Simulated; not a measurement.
# NiMn3N, B3LYP: a self-consistent calculation at fixed positions

Program: an electronic-structure code (development build), plane waves with its own PAW datasets. The cell matches entry 1009044 of the Crystallography Open Database, at 1.013 times its volume per atom.

## Input

Lengths are in Å, energies in eV and positions fractional. Keys for the starting density, mixing and convergence are left out.

```yaml
crystal:
  lattice:
    - [3.903287, 0.0, 0.0]
    - [0.0, 3.903287, 0.0]
    - [0.0, 0.0, 3.903287]
  atoms:
    - { symbol: Ni, position: [0.0, 0.0, 0.0], spin: -2.0 }
    - { symbol: Mn, position: [0.0, 0.5, 0.5], spin: 4.5 }
    - { symbol: Mn, position: [0.5, 0.0, 0.5], spin: 4.5 }
    - { symbol: Mn, position: [0.5, 0.5, 0.0], spin: -4.5 }
    - { symbol: "N", position: [0.5, 0.5, 0.5] }
kpoints:
  mp_grid: { grid: [5, 5, 5], shift: [0, 0, 0] }
magnetization:
  spin_polarized: true
scf:
  occupations: { method: gaussian, width: 0.028 }
hamiltonian:
  pseudopotentials: { kind: paw }
  xc: b3lyp
basis:
  ecutwfc: 420
```

## Result

- Free energy: -17945.5694 eV per cell, -3589.1139 eV per atom (its zero depends on the PAW datasets)
- Energy extrapolated to zero smearing: -17945.5693 eV per cell
- Valence electrons: 68
- k-points at the start of the run: 18
- Spin: collinear
- Total spin moment of the cell: about 3.8 μB

Electrons near each atom are the smooth valence density's integral over a sphere (radii in Å: Ni 1.38, Mn 1.40, N 1.02). The spheres may overlap, only waves up to 11 Å⁻¹ are summed, and the values aren't ionic charges. The spin moments are the program's own, from other spheres that don't overlap.

| Atom | Electrons | Spin moment, μB |
|---|---|---|
| Ni 1 | 17.67 | 0.23 |
| Mn 2 | 14.80 | 3.28 |
| Mn 3 | 14.80 | 3.28 |
| Mn 4 | 14.79 | -3.32 |
| N 5 | 5.29 | -0.02 |

Long-wave Fourier components of the smooth valence density, as its integral over the cell times exp(-iG·r), in electrons:

| h k l | d, Å | Re | Im |
|---|---|---|---|
| 0 0 1 | 3.903 | -0.62 | 0.00 |
| 0 1 0 | 3.903 | -0.58 | 0.00 |
| 1 0 0 | 3.903 | -0.58 | 0.00 |
| 0 1 1 | 2.760 | 6.49 | 0.00 |
| 0 1 -1 | 2.760 | 6.49 | 0.00 |
| 1 0 1 | 2.760 | 6.49 | 0.00 |
| 1 0 -1 | 2.760 | 6.49 | 0.00 |
| 1 1 0 | 2.760 | 6.48 | 0.00 |
| 1 -1 0 | 2.760 | 6.48 | 0.00 |
| 1 1 1 | 2.254 | 34.2 | 0.00 |
| 1 1 -1 | 2.254 | 34.2 | 0.00 |
| 1 -1 1 | 2.254 | 34.2 | 0.00 |
| 1 -1 -1 | 2.254 | 34.2 | 0.00 |
| 0 0 2 | 1.952 | 34.4 | 0.00 |

This state isn't known to be the ground state.
